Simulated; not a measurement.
# Zn2V4O8, a composed functional: a self-consistent calculation at fixed positions

Program: an electronic-structure code (development build), plane waves with its own PAW datasets. The cell is strained, with displaced atoms. It was generated, and needn't be a real material.

## Input

Lengths are in Å, energies in eV and positions fractional. Keys for the starting density, mixing and convergence are left out.

```yaml
crystal:
  lattice:
    - [0.084274, 4.287014, 4.258095]
    - [4.392586, 0.050607, 4.291762]
    - [4.407323, 4.335418, 0.03587]
  atoms:
    - { symbol: Zn, position: [0.983209, 0.06589, 0.962743] }
    - { symbol: Zn, position: [0.211702, 0.27721, 0.235403] }
    - { symbol: V, position: [0.635921, 0.593547, 0.650993] }
    - { symbol: V, position: [0.075258, 0.629276, 0.637954] }
    - { symbol: V, position: [0.607939, 0.666754, 0.152268] }
    - { symbol: V, position: [0.682233, 0.100517, 0.621102] }
    - { symbol: O, position: [0.440472, 0.349888, 0.355641] }
    - { symbol: O, position: [0.456919, 0.843668, 0.853607] }
    - { symbol: O, position: [0.347889, 0.464545, 0.819007] }
    - { symbol: O, position: [0.890287, 0.403226, 0.876264] }
    - { symbol: O, position: [0.812557, 0.435863, 0.394491] }
    - { symbol: O, position: [0.840897, 0.897245, 0.903817] }
    - { symbol: O, position: [0.420008, 0.803673, 0.399472] }
    - { symbol: O, position: [0.863648, 0.900758, 0.373661] }
kpoints:
  mp_grid: { grid: [4, 4, 4], shift: [0.0, 0.5, 0.0] }
magnetization:
  spin_polarized: false
scf:
  occupations: { method: gaussian, width: 0.0112 }
  lower_state_search: "off"
hamiltonian:
  pseudopotentials: { kind: paw }
  xc: { exchange: r2scan, correlation: pbesol }
basis:
  ecutwfc: 500
```

## Result

- Free energy: -22908.4745 eV per cell, -1636.3196 eV per atom (its zero depends on the PAW datasets)
- Energy extrapolated to zero smearing: -22908.4744 eV per cell
- Valence electrons: 124
- k-points at the start of the run: 32
- Spin: not polarised

Electrons near each atom are the smooth valence density's integral over a sphere (radii in Å: Zn 1.40, V 1.40, O 0.95). The spheres may overlap, only waves up to 11 Å⁻¹ are summed, and the values aren't ionic charges.

| Atom | Electrons |
|---|---|
| Zn 1 | 12.19 |
| Zn 2 | 11.16 |
| V 3 | 13.10 |
| V 4 | 12.83 |
| V 5 | 13.31 |
| V 6 | 12.58 |
| O 7 | 5.62 |
| O 8 | 5.74 |
| O 9 | 5.77 |
| O 10 | 5.95 |
| O 11 | 5.87 |
| O 12 | 5.79 |
| O 13 | 5.83 |
| O 14 | 5.71 |

Long-wave Fourier components of the smooth valence density, as the integral over the cell of the density times exp(-iG·r), in electrons:

| h k l | d, Å | Re | Im |
|---|---|---|---|
| 1 1 1 | 5.030 | -9.58 | -4.67 |
| 0 0 1 | 4.974 | -5.79 | 9.09 |
| 0 1 0 | 4.952 | -9.64 | 7.75 |
| 1 0 0 | 4.901 | -3.10 | 17.3 |
| 0 1 1 | 4.356 | 1.17 | -2.93 |
| 1 0 1 | 4.285 | -0.71 | 1.15 |
| 1 1 0 | 4.257 | -0.17 | -3.78 |
| 1 1 2 | 3.091 | 17.7 | 5.93 |
| 1 2 1 | 3.069 | 14.1 | -13.3 |
| 1 -1 0 | 3.021 | 17.0 | 15.3 |
| 1 0 -1 | 3.020 | 17.5 | -8.25 |
| 2 1 1 | 3.020 | 17.1 | -4.65 |
| 0 1 -1 | 3.019 | 16.9 | -2.22 |
| 1 2 2 | 2.646 | 8.23 | -16.4 |

This state isn't known to be the ground state.
